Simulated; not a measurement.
# Se4Mo2, a composed functional: a self-consistent calculation at fixed positions

Program: an electronic-structure code (development build), plane waves with its own PAW datasets. The cell is strained, with displaced atoms. It was generated, and needn't be a real material.

## Input

Lengths are in Å, energies in eV and positions fractional. Keys for the starting density, mixing and convergence are left out.

```yaml
crystal:
  lattice:
    - [1.697451, 2.905805, -0.032932]
    - [-1.730875, 2.925102, -0.029151]
    - [-0.014835, -0.140628, 13.144474]
  atoms:
    - { symbol: Se, position: [0.329532, 0.355764, 0.633354] }
    - { symbol: Se, position: [0.607558, 0.62944, 0.129635] }
    - { symbol: Se, position: [0.312406, 0.369152, 0.86684] }
    - { symbol: Se, position: [0.636841, 0.709109, 0.379509] }
    - { symbol: Mo, position: [0.361243, 0.282639, 0.244011], spin: 2.0 }
    - { symbol: Mo, position: [0.660946, 0.701807, 0.743497], spin: 2.0 }
kpoints:
  mp_grid: { grid: [4, 4, 1], shift: [0, 0, 0] }
magnetization:
  spin_polarized: true
scf:
  occupations: { method: fermi_dirac }
hamiltonian:
  pseudopotentials: { kind: paw }
  xc:
    exchange: pbe
    correlation: pbe
    exx: { coeff: 0.416, omega: 0.317 }
basis:
  ecutwfc: 420
```

## Result

The hybrid ran on the mesh above. Its free energy and density were then corrected to a 6×6×2 mesh, by adding the change that a PBE run showed between the two meshes.

- Free energy: -31807.7051 eV per cell, -5301.2842 eV per atom (its zero depends on the PAW datasets)
- Valence electrons: 92
- k-points at the start of the run: 10
- Spin: collinear, with every site's spin moment under 0.01 μB

Electrons near each atom are the smooth valence density's integral over a sphere (radii in Å: Se 1.40, Mo 1.40). The spheres may overlap, only waves up to 11 Å⁻¹ are summed, and the values aren't ionic charges.

| Atom | Electrons |
|---|---|
| Se 1 | 15.34 |
| Se 2 | 15.30 |
| Se 3 | 15.13 |
| Se 4 | 14.99 |
| Mo 5 | 12.71 |
| Mo 6 | 12.87 |

Long-wave Fourier components of the smooth valence density, as its integral over the cell times exp(-iG·r), in electrons:

| h k l | d, Å | Re | Im |
|---|---|---|---|
| 0 0 1 | 13.142 | -0.67 | 1.11 |
| 0 0 2 | 6.571 | -27.1 | -1.89 |
| 0 0 3 | 4.381 | -1.46 | -3.00 |
| 0 0 4 | 3.286 | -28.7 | 5.25 |
| 0 1 0 | 2.970 | -28.1 | 1.71 |
| 1 0 0 | 2.941 | -33.5 | -3.88 |
| 1 1 0 | 2.915 | -23.3 | 0.27 |
| 0 1 -1 | 2.902 | -13.9 | 1.47 |
| 0 1 1 | 2.891 | 6.96 | -6.12 |
| 1 0 -1 | 2.877 | -12.7 | -6.84 |
| 1 0 1 | 2.862 | 12.7 | 2.71 |
| 1 1 -1 | 2.859 | 21.5 | 2.60 |
| 1 1 1 | 2.833 | -11.9 | -3.68 |
| 0 1 -2 | 2.715 | 7.94 | -2.19 |

This state isn't known to be the ground state.
